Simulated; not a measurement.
# AuCl6Sr2Zn, a composed functional: a self-consistent calculation at fixed positions

Program: an electronic-structure code (development build), plane waves with its own PAW datasets. The cell is a known structure type with other elements put in, at an estimated volume. It was generated, and needn't be a real material.

## Input

Lengths are in Å, energies in eV and positions fractional. Keys for the starting density, mixing and convergence are left out.

```yaml
crystal:
  lattice:
    - [0.0, 6.929648, 0.0]
    - [6.929648, 0.0, 0.0]
    - [3.464824, 3.464824, -4.972117]
  atoms:
    - { symbol: Au, position: [0.5, 0.5, 0.0] }
    - { symbol: Cl, position: [0.257, 0.257, 0.486] }
    - { symbol: Cl, position: [0.743, 0.743, 0.514] }
    - { symbol: Cl, position: [0.2238, 0.2934, 0.0] }
    - { symbol: Cl, position: [0.2934, 0.7762, 0.0] }
    - { symbol: Cl, position: [0.7762, 0.7066, 0.0] }
    - { symbol: Cl, position: [0.7066, 0.2238, 0.0] }
    - { symbol: Sr, position: [0.75, 0.25, 0.5] }
    - { symbol: Sr, position: [0.25, 0.75, 0.5] }
    - { symbol: Zn, position: [0.0, 0.0, 0.0] }
kpoints:
  mp_grid: { grid: [3, 3, 4], shift: [0.0, 0.0, 0.0] }
magnetization:
  spin_polarized: false
scf:
  occupations: { method: fermi_dirac }
  lower_state_search: "off"
hamiltonian:
  pseudopotentials: { kind: paw }
  xc: { exchange: r2scan, correlation: pbe }
basis:
  ecutwfc: 500
```

## Result

- Free energy: -30111.7850 eV per cell, -3011.1785 eV per atom (its zero depends on the PAW datasets)
- Energy extrapolated to zero smearing: -30111.7511 eV per cell
- Valence electrons: 93
- k-points at the start of the run: 19
- Spin: not polarised

Electrons near each atom are the smooth valence density's integral over a sphere (radii in Å: Au 1.40, Cl 1.28, Sr 1.40, Zn 1.40). The spheres may overlap, only waves up to 11 Å⁻¹ are summed, and the values aren't ionic charges.

| Atom | Electrons |
|---|---|
| Au 1 | 18.27 |
| Cl 2 | 6.34 |
| Cl 3 | 6.34 |
| Cl 4 | 6.36 |
| Cl 5 | 6.35 |
| Cl 6 | 6.36 |
| Cl 7 | 6.35 |
| Sr 8 | 7.85 |
| Sr 9 | 7.85 |
| Zn 10 | 11.14 |

Long-wave Fourier components of the smooth valence density, as its integral over the cell times exp(-iG·r), in electrons:

| h k l | d, Å | Re | Im |
|---|---|---|---|
| 0 1 0 | 5.685 | -7.49 | 0.00 |
| 0 1 1 | 5.685 | -7.49 | 0.00 |
| 1 0 0 | 5.685 | -7.49 | 0.00 |
| 1 0 1 | 5.685 | -7.49 | 0.00 |
| 0 0 1 | 4.972 | 23.4 | 0.00 |
| 1 1 1 | 4.900 | 22.3 | 0.00 |
| 1 -1 0 | 4.900 | 22.3 | 0.00 |
| 1 1 0 | 3.490 | 23.7 | 0.00 |
| 1 1 2 | 3.490 | 23.7 | 0.00 |
| 1 -1 1 | 3.490 | 23.7 | 0.00 |
| 1 -1 -1 | 3.490 | 23.7 | 0.00 |
| 0 2 1 | 3.465 | 26.0 | 0.00 |
| 2 0 1 | 3.465 | 26.0 | 0.00 |
| 0 1 2 | 2.990 | -3.16 | 0.00 |

This state isn't known to be the ground state.
